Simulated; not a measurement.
# HoCo3B2, PBE: a self-consistent calculation at fixed positions

Program: an electronic-structure code (development build), plane waves with its own PAW datasets. The cell is disordered. It was generated, and needn't be a real material.

## Input

Lengths are in Å, energies in eV and positions fractional. Keys for the starting density, mixing and convergence are left out.

```yaml
crystal:
  lattice:
    - [4.819723, -0.578449, 0.186366]
    - [0.421953, 3.542304, -0.090585]
    - [-0.232433, 0.034469, 4.365711]
  atoms:
    - { symbol: Ho, position: [0.664436, 0.709502, 0.476949] }
    - { symbol: Co, position: [0.548971, 0.10433, 0.98019] }
    - { symbol: Co, position: [0.911551, 0.50297, 0.993188] }
    - { symbol: Co, position: [0.087061, 0.993381, 0.78799] }
    - { symbol: B, position: [0.268482, 0.409226, 0.21349] }
    - { symbol: B, position: [0.365504, 0.222367, 0.56602] }
kpoints:
  mp_grid: { grid: [4, 5, 4], shift: [0.0, 0.0, 0.5] }
magnetization:
  spin_polarized: false
scf:
  occupations: { method: fermi_dirac }
  lower_state_search: "off"
hamiltonian:
  pseudopotentials: { kind: paw }
  xc: pbe
basis:
  ecutwfc: 420
```

## Result

- Free energy: -27003.6620 eV per cell, -4500.6103 eV per atom (its zero depends on the PAW datasets)
- Energy extrapolated to zero smearing: -27003.2913 eV per cell
- Valence electrons: 78
- k-points at the start of the run: 40
- Spin: not polarised

Electrons near each atom are the smooth valence density's integral over a sphere (radii in Å: Ho 1.40, Co 1.39, B 1.15). The spheres may overlap, only waves up to 11 Å⁻¹ are summed, and the values aren't ionic charges.

| Atom | Electrons |
|---|---|
| Ho 1 | 19.45 |
| Co 2 | 17.09 |
| Co 3 | 17.24 |
| Co 4 | 17.16 |
| B 5 | 2.83 |
| B 6 | 3.14 |

Long-wave Fourier components of the smooth valence density, as its integral over the cell times exp(-iG·r), in electrons:

| h k l | d, Å | Re | Im |
|---|---|---|---|
| 1 0 0 | 4.857 | 0.61 | 15.6 |
| 0 0 1 | 4.370 | 14.6 | 13.0 |
| 0 1 0 | 3.567 | 5.84 | 4.44 |
| 1 0 -1 | 3.274 | 3.01 | -12.8 |
| 1 0 1 | 3.224 | 16.1 | 8.36 |
| 1 -1 0 | 2.878 | 2.61 | -14.1 |
| 1 1 0 | 2.872 | -17.7 | -9.73 |
| 0 1 -1 | 2.796 | 0.94 | -32.4 |
| 0 1 1 | 2.732 | 5.09 | -4.30 |
| 1 1 -1 | 2.432 | -8.65 | 0.54 |
| 2 0 0 | 2.429 | 12.7 | -15.4 |
| 1 -1 1 | 2.415 | -20.6 | -8.24 |
| 1 -1 -1 | 2.393 | -36.4 | -18.8 |
| 1 1 1 | 2.370 | -1.27 | 18.9 |

This state isn't known to be the ground state.
